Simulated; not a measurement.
# K2CdSe2O6, LDA with spin-orbit coupling: a self-consistent calculation at fixed positions

Program: an electronic-structure code (development build), plane waves with its own PAW datasets. The cell is strained, with displaced atoms. It was generated, and needn't be a real material.

## Input

Lengths are in Å, energies in eV and positions fractional. Keys for the starting density, mixing and convergence are left out.

```yaml
crystal:
  lattice:
    - [5.808333, 0.020307, 0.124108]
    - [-2.886581, 4.906403, -0.133127]
    - [0.125861, -3.368681, 6.375913]
  atoms:
    - { symbol: K, position: [0.816407, 0.638512, 0.427335] }
    - { symbol: K, position: [0.199996, 0.403799, 0.605603] }
    - { symbol: Cd, position: [0.992625, 0.999802, 0.990394] }
    - { symbol: Se, position: [0.628135, 0.214483, 0.85072] }
    - { symbol: Se, position: [0.361876, 0.752649, 0.12856] }
    - { symbol: O, position: [0.723344, 0.994144, 0.74956] }
    - { symbol: O, position: [0.759763, 0.509879, 0.767833] }
    - { symbol: O, position: [0.260934, 0.98542, 0.765593] }
    - { symbol: O, position: [0.274506, 0.985546, 0.240764] }
    - { symbol: O, position: [0.692307, 0.988564, 0.242913] }
    - { symbol: O, position: [0.271838, 0.517916, 0.249466] }
kpoints:
  mp_grid: { grid: [4, 4, 3], shift: [0.0, 0.0, 0.5] }
magnetization:
  noncollinear: true
  spin_orbit: true
scf:
  occupations: { method: fermi_dirac }
hamiltonian:
  pseudopotentials: { kind: paw_fr }
  xc: lda
basis:
  ecutwfc: 420
```

## Result

- Free energy: -25208.4514 eV per cell, -2291.6774 eV per atom (its zero depends on the PAW datasets)
- Energy extrapolated to zero smearing: -25208.4514 eV per cell
- Valence electrons: 106
- k-points at the start of the run: 26
- Spin: spinor wavefunctions, with every site's spin moment under 0.01 μB

Electrons near each atom are the smooth valence density's integral over a sphere (radii in Å: K 1.40, Cd 1.40, Se 1.40, O 0.95). The spheres may overlap, only waves up to 11 Å⁻¹ are summed, and the values aren't ionic charges.

| Atom | Electrons |
|---|---|
| K 1 | 7.83 |
| K 2 | 7.82 |
| Cd 3 | 18.69 |
| Se 4 | 17.07 |
| Se 5 | 17.55 |
| O 6 | 5.98 |
| O 7 | 5.63 |
| O 8 | 5.64 |
| O 9 | 5.90 |
| O 10 | 5.75 |
| O 11 | 5.64 |

Long-wave Fourier components of the smooth valence density, as its integral over the cell times exp(-iG·r), in electrons:

| h k l | d, Å | Re | Im |
|---|---|---|---|
| 0 0 1 | 6.322 | 25.1 | 3.44 |
| 1 0 0 | 4.876 | -0.53 | -0.39 |
| 0 1 -1 | 4.792 | 2.36 | -1.62 |
| 1 -1 0 | 4.757 | -4.15 | 2.59 |
| 1 -1 1 | 4.507 | 13.8 | 1.95 |
| 1 0 -1 | 4.393 | 19.8 | -3.46 |
| 0 1 0 | 4.313 | 20.0 | 4.07 |
| 1 0 1 | 3.485 | -16.1 | 1.25 |
| 0 1 -2 | 3.463 | -14.8 | -1.98 |
| 1 -1 -1 | 3.349 | -14.9 | 1.09 |
| 0 0 2 | 3.161 | -12.7 | 1.18 |
| 1 -1 2 | 3.096 | 44.3 | 1.72 |
| 1 0 -2 | 2.993 | 44.9 | -1.11 |
| 0 1 1 | 2.962 | 40.7 | 1.46 |

This state isn't known to be the ground state.
